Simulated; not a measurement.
# Al16Th8, a composed functional: a self-consistent calculation at fixed positions

Program: an electronic-structure code (development build), plane waves with its own PAW datasets. The cell is disordered. It was generated, and needn't be a real material.

## Input

Lengths are in Å, energies in eV and positions fractional. Keys for the starting density, mixing and convergence are left out.

```yaml
crystal:
  lattice:
    - [7.601896, -2.402358, 0.256604]
    - [-0.186103, 7.709467, -1.139045]
    - [-0.629366, 0.091664, 10.442818]
  atoms:
    - { symbol: Al, position: [0.577998, 0.043412, 0.639995] }
    - { symbol: Al, position: [0.944903, 0.940337, 0.162548] }
    - { symbol: Al, position: [0.070275, 0.42872, 0.992998] }
    - { symbol: Al, position: [0.211187, 0.386233, 0.483518] }
    - { symbol: Al, position: [0.618499, 0.771034, 0.12074] }
    - { symbol: Al, position: [0.601583, 0.514993, 0.370158] }
    - { symbol: Al, position: [0.491486, 0.328394, 0.150266] }
    - { symbol: Al, position: [0.623702, 0.249856, 0.467224] }
    - { symbol: Al, position: [0.934199, 0.645756, 0.440008] }
    - { symbol: Al, position: [0.205395, 0.215177, 0.257885] }
    - { symbol: Al, position: [0.809677, 0.899827, 0.933845] }
    - { symbol: Al, position: [0.599785, 0.573781, 0.905581] }
    - { symbol: Al, position: [0.945083, 0.709282, 0.780135] }
    - { symbol: Al, position: [0.476267, 0.011207, 0.198253] }
    - { symbol: Al, position: [0.643865, 0.670061, 0.673534] }
    - { symbol: Al, position: [0.928877, 0.408397, 0.581041] }
    - { symbol: Th, position: [0.224099, 0.004047, 0.970297] }
    - { symbol: Th, position: [0.858681, 0.305712, 0.238814] }
    - { symbol: Th, position: [0.295973, 0.628032, 0.269622] }
    - { symbol: Th, position: [0.266841, 0.58165, 0.763169] }
    - { symbol: Th, position: [0.674444, 0.221512, 0.917516] }
    - { symbol: Th, position: [0.752874, 0.925281, 0.40758] }
    - { symbol: Th, position: [0.9834, 0.109833, 0.719164] }
    - { symbol: Th, position: [0.24359, 0.004135, 0.47488] }
kpoints:
  mp_grid: { grid: [3, 3, 2], shift: [0.0, 0.5, 0.0] }
magnetization:
  spin_polarized: false
scf:
  occupations: { method: fermi_dirac }
  lower_state_search: "off"
hamiltonian:
  pseudopotentials: { kind: paw }
  xc: { exchange: r2scan, correlation: pbe }
basis:
  ecutwfc: 500
```

## Result

- Free energy: -114578.2735 eV per cell, -4774.0947 eV per atom (its zero depends on the PAW datasets)
- Energy extrapolated to zero smearing: -114577.9591 eV per cell
- Valence electrons: 144
- k-points at the start of the run: 10
- Spin: not polarised

Electrons near each atom are the smooth valence density's integral over a sphere (radii in Å: Al 1.40, Th 1.40). The spheres may overlap, only waves up to 11 Å⁻¹ are summed, and the values aren't ionic charges.

| Atom | Electrons |
|---|---|
| Al 1 | 2.13 |
| Al 2 | 2.29 |
| Al 3 | 1.94 |
| Al 4 | 2.14 |
| Al 5 | 2.24 |
| Al 6 | 2.29 |
| Al 7 | 2.29 |
| Al 8 | 2.29 |
| Al 9 | 2.19 |
| Al 10 | 2.33 |
| Al 11 | 2.34 |
| Al 12 | 2.19 |
| Al 13 | 2.16 |
| Al 14 | 2.19 |
| Al 15 | 1.96 |
| Al 16 | 2.24 |
| Th 17 | 8.54 |
| Th 18 | 8.60 |
| Th 19 | 8.57 |
| Th 20 | 8.53 |
| Th 21 | 8.58 |
| Th 22 | 8.60 |
| Th 23 | 8.58 |
| Th 24 | 8.56 |

Long-wave Fourier components of the smooth valence density, as the integral over the cell of the density times exp(-iG·r), in electrons:

| h k l | d, Å | Re | Im |
|---|---|---|---|
| 0 0 1 | 10.335 | -2.83 | -4.61 |
| 1 0 0 | 7.520 | 7.31 | -2.62 |
| 0 1 0 | 7.284 | 13.7 | -8.55 |
| 0 1 -1 | 6.436 | -3.42 | -8.92 |
| 1 -1 0 | 6.402 | -6.37 | 11.3 |
| 1 0 -1 | 6.316 | -6.90 | -5.50 |
| 1 0 1 | 5.870 | -0.28 | 5.98 |
| 1 -1 1 | 5.620 | -4.67 | -0.72 |
| 0 1 1 | 5.566 | -1.67 | -3.81 |
| 1 -1 -1 | 5.281 | -5.82 | -11.1 |
| 0 0 2 | 5.167 | -6.93 | 15.6 |
| 0 1 -2 | 4.557 | 22.1 | -5.32 |
| 1 1 0 | 4.533 | 16.0 | -2.09 |
| 1 0 -2 | 4.420 | -2.55 | 4.58 |

This state isn't known to be the ground state.
